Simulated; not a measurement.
# O6Ba2Pb2, r2SCAN: a self-consistent calculation at fixed positions

Program: an electronic-structure code (development build), plane waves with its own PAW datasets. The cell matches entry 1526064 of the Crystallography Open Database, at 1.007 times its volume per atom.

## Input

Lengths are in Å, energies in eV and positions fractional. Keys for the starting density, mixing and convergence are left out.

```yaml
crystal:
  lattice:
    - [0.040919, 4.249673, 4.274677]
    - [0.040919, -4.249673, 4.274677]
    - [4.245834, 0.0, -4.274677]
  atoms:
    - { symbol: O, position: [0.7235, 0.2765, 0.0] }
    - { symbol: O, position: [0.2765, 0.7235, 0.0] }
    - { symbol: Ba, position: [0.2532, 0.2532, 0.0042] }
    - { symbol: Ba, position: [0.7468, 0.7468, 0.9958] }
    - { symbol: Pb, position: [0.5, 0.0, 0.5] }
    - { symbol: Pb, position: [0.0, 0.5, 0.5] }
    - { symbol: O, position: [0.1926, 0.1926, 0.4476] }
    - { symbol: O, position: [0.8074, 0.8074, 0.5524] }
    - { symbol: O, position: [0.285, 0.715, 0.5] }
    - { symbol: O, position: [0.715, 0.285, 0.5] }
kpoints:
  mp_grid: { grid: [4, 4, 4], shift: [0.0, 0.0, 0.5] }
magnetization:
  spin_polarized: false
scf:
  occupations: { method: fermi_dirac, width: 0.1073 }
  lower_state_search: "off"
hamiltonian:
  pseudopotentials: { kind: paw }
  xc: r2scan
basis:
  ecutwfc: 500
```

## Result

- Free energy: -39185.6586 eV per cell, -3918.5659 eV per atom (its zero depends on the PAW datasets)
- Energy extrapolated to zero smearing: -39185.6528 eV per cell
- Valence electrons: 84
- k-points at the start of the run: 20
- Spin: not polarised

Electrons near each atom are the smooth valence density's integral over a sphere (radii in Å: O 0.95, Ba 1.40, Pb 1.40). The spheres may overlap, only waves up to 11 Å⁻¹ are summed, and the values aren't ionic charges.

| Atom | Electrons |
|---|---|
| O 1 | 5.68 |
| O 2 | 5.68 |
| Ba 3 | 7.36 |
| Ba 4 | 7.36 |
| Pb 5 | 12.20 |
| Pb 6 | 12.20 |
| O 7 | 5.68 |
| O 8 | 5.68 |
| O 9 | 5.68 |
| O 10 | 5.68 |

Long-wave Fourier components of the smooth valence density, as its integral over the cell times exp(-iG·r), in electrons:

| h k l | d, Å | Re | Im |
|---|---|---|---|
| 0 1 0 | 4.947 | -0.61 | 0.00 |
| 1 0 0 | 4.947 | -0.61 | 0.00 |
| 0 1 -1 | 4.915 | 0.31 | 0.00 |
| 1 0 -1 | 4.915 | 0.31 | 0.00 |
| 0 0 1 | 4.287 | -18.4 | 0.00 |
| 1 1 -1 | 4.275 | 18.2 | 0.00 |
| 1 -1 0 | 4.250 | -17.3 | 0.00 |
| 1 1 0 | 3.041 | -10.5 | 0.00 |
| 1 -1 1 | 3.018 | 12.8 | 0.00 |
| 1 -1 -1 | 3.018 | 12.8 | 0.00 |
| 0 2 -1 | 3.014 | -13.7 | 0.00 |
| 2 0 -1 | 3.014 | -13.7 | 0.00 |
| 1 1 -2 | 3.013 | -12.6 | 0.00 |
| 0 1 1 | 2.589 | -4.99 | 0.00 |

This state isn't known to be the ground state.
